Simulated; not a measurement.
# K2Se4Tl2, r2SCAN: a self-consistent calculation at fixed positions

Program: an electronic-structure code (development build), plane waves with its own PAW datasets. The cell is disordered. It was generated, and needn't be a real material.

## Input

Lengths are in Å, energies in eV and positions fractional. Keys for the starting density, mixing and convergence are left out.

```yaml
crystal:
  lattice:
    - [6.205311, -0.849711, 0.680213]
    - [-0.475457, 5.651364, -1.027839]
    - [-0.645235, -0.075758, 6.316919]
  atoms:
    - { symbol: K, position: [0.927246, 0.788488, 0.02705] }
    - { symbol: K, position: [0.362801, 0.678264, 0.546216] }
    - { symbol: Se, position: [0.488452, 0.303235, 0.166995] }
    - { symbol: Se, position: [0.782792, 0.17859, 0.384887] }
    - { symbol: Se, position: [0.862245, 0.684739, 0.503442] }
    - { symbol: Se, position: [0.088195, 0.357857, 0.143866] }
    - { symbol: Tl, position: [0.724707, 0.174251, 0.813502] }
    - { symbol: Tl, position: [0.259773, 0.191874, 0.76516] }
kpoints:
  mp_grid: { grid: [3, 3, 3], shift: [0.5, 0.0, 0.0] }
magnetization:
  spin_polarized: false
scf:
  occupations: { method: fermi_dirac, width: 0.0467 }
  lower_state_search: "off"
hamiltonian:
  pseudopotentials: { kind: paw }
  xc: r2scan
basis:
  ecutwfc: 500
```

## Result

- Free energy: -47915.7785 eV per cell, -5989.4723 eV per atom (its zero depends on the PAW datasets)
- Energy extrapolated to zero smearing: -47915.7646 eV per cell
- Valence electrons: 108
- k-points at the start of the run: 14
- Spin: not polarised

Electrons near each atom are the smooth valence density's integral over a sphere (radii in Å: K 1.40, Se 1.40, Tl 1.40). The spheres may overlap, only waves up to 11 Å⁻¹ are summed, and the values aren't ionic charges.

| Atom | Electrons |
|---|---|
| K 1 | 7.90 |
| K 2 | 7.91 |
| Se 3 | 15.02 |
| Se 4 | 14.96 |
| Se 5 | 14.90 |
| Se 6 | 15.09 |
| Tl 7 | 11.35 |
| Tl 8 | 11.33 |

Long-wave Fourier components of the smooth valence density, as its integral over the cell times exp(-iG·r), in electrons:

| h k l | d, Å | Re | Im |
|---|---|---|---|
| 0 0 1 | 6.242 | -3.77 | -11.4 |
| 1 0 0 | 6.123 | 9.73 | 14.0 |
| 0 1 0 | 5.510 | -5.81 | -29.6 |
| 1 -1 0 | 4.679 | 0.35 | -3.04 |
| 0 1 -1 | 4.568 | 11.1 | -32.5 |
| 1 0 -1 | 4.449 | -5.56 | -11.0 |
| 1 0 1 | 4.297 | 3.59 | -17.1 |
| 1 -1 1 | 4.001 | 11.1 | 0.77 |
| 0 1 1 | 3.799 | -11.1 | -6.46 |
| 1 1 0 | 3.688 | -5.24 | 21.1 |
| 1 -1 -1 | 3.531 | 3.11 | -3.79 |
| 1 1 -1 | 3.396 | -15.1 | 7.59 |
| 0 0 2 | 3.121 | 1.59 | -8.28 |
| 2 0 0 | 3.062 | -7.20 | 14.7 |

This state isn't known to be the ground state.
